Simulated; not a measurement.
# Se2KCl, a composed functional: a self-consistent calculation at fixed positions

Program: an electronic-structure code (development build), plane waves with its own PAW datasets. The cell is a known structure type with other elements put in, at an estimated volume. It was generated, and needn't be a real material.

## Input

Lengths are in Å, energies in eV and positions fractional. Keys for the starting density, mixing and convergence are left out.

```yaml
crystal:
  lattice:
    - [3.966102, 0.0, 0.0]
    - [-1.983051, 3.434745, 0.0]
    - [0.0, -2.289826, 7.731958]
  atoms:
    - { symbol: Se, position: [0.276, 0.552, 0.828] }
    - { symbol: Se, position: [0.724, 0.448, 0.172] }
    - { symbol: K, position: [0.5, 0.0, 0.5] }
    - { symbol: Cl, position: [0.0, 0.0, 0.0] }
kpoints:
  mp_grid: { grid: [3, 3, 1], shift: [0, 0, 0] }
magnetization:
  spin_polarized: false
scf:
  occupations: { method: fermi_dirac }
hamiltonian:
  pseudopotentials: { kind: paw }
  xc:
    exchange: pbe
    correlation: pbe
    exx: { coeff: 0.428, omega: 0.23 }
basis:
  ecutwfc: 420
```

## Result

The hybrid ran on the mesh above. Its free energy and density were then corrected to a 5×6×3 mesh, by adding the change that a PBE run showed between the two meshes.

- Free energy: -13560.0665 eV per cell, -3390.0166 eV per atom (its zero depends on the PAW datasets)
- Valence electrons: 48
- k-points at the start of the run: 4
- Spin: not polarised

Electrons near each atom are the smooth valence density's integral over a sphere (radii in Å: Se 1.40, K 1.40, Cl 1.28). The spheres may overlap, only waves up to 11 Å⁻¹ are summed, and the values aren't ionic charges.

| Atom | Electrons |
|---|---|
| Se 1 | 14.76 |
| Se 2 | 14.76 |
| K 3 | 7.84 |
| Cl 4 | 6.09 |

Long-wave Fourier components of the smooth valence density, as its integral over the cell times exp(-iG·r), in electrons:

| h k l | d, Å | Re | Im |
|---|---|---|---|
| 0 0 1 | 7.732 | 12.4 | 0.00 |
| 0 0 2 | 3.866 | -3.45 | 0.00 |
| 0 1 -1 | 3.398 | -5.46 | 0.00 |
| 1 0 0 | 3.398 | -5.45 | 0.00 |
| 1 -1 0 | 3.398 | -5.45 | 0.00 |
| 0 1 0 | 3.293 | -12.5 | 0.00 |
| 1 0 -1 | 3.293 | -12.5 | 0.00 |
| 1 -1 1 | 3.293 | -12.5 | 0.00 |
| 0 1 -2 | 2.955 | 25.4 | 0.00 |
| 1 0 1 | 2.955 | 25.3 | 0.00 |
| 1 -1 -1 | 2.955 | 25.3 | 0.00 |
| 0 1 1 | 2.760 | -16.5 | 0.00 |
| 1 0 -2 | 2.760 | -16.6 | 0.00 |
| 1 -1 2 | 2.760 | -16.6 | 0.00 |

This state isn't known to be the ground state.
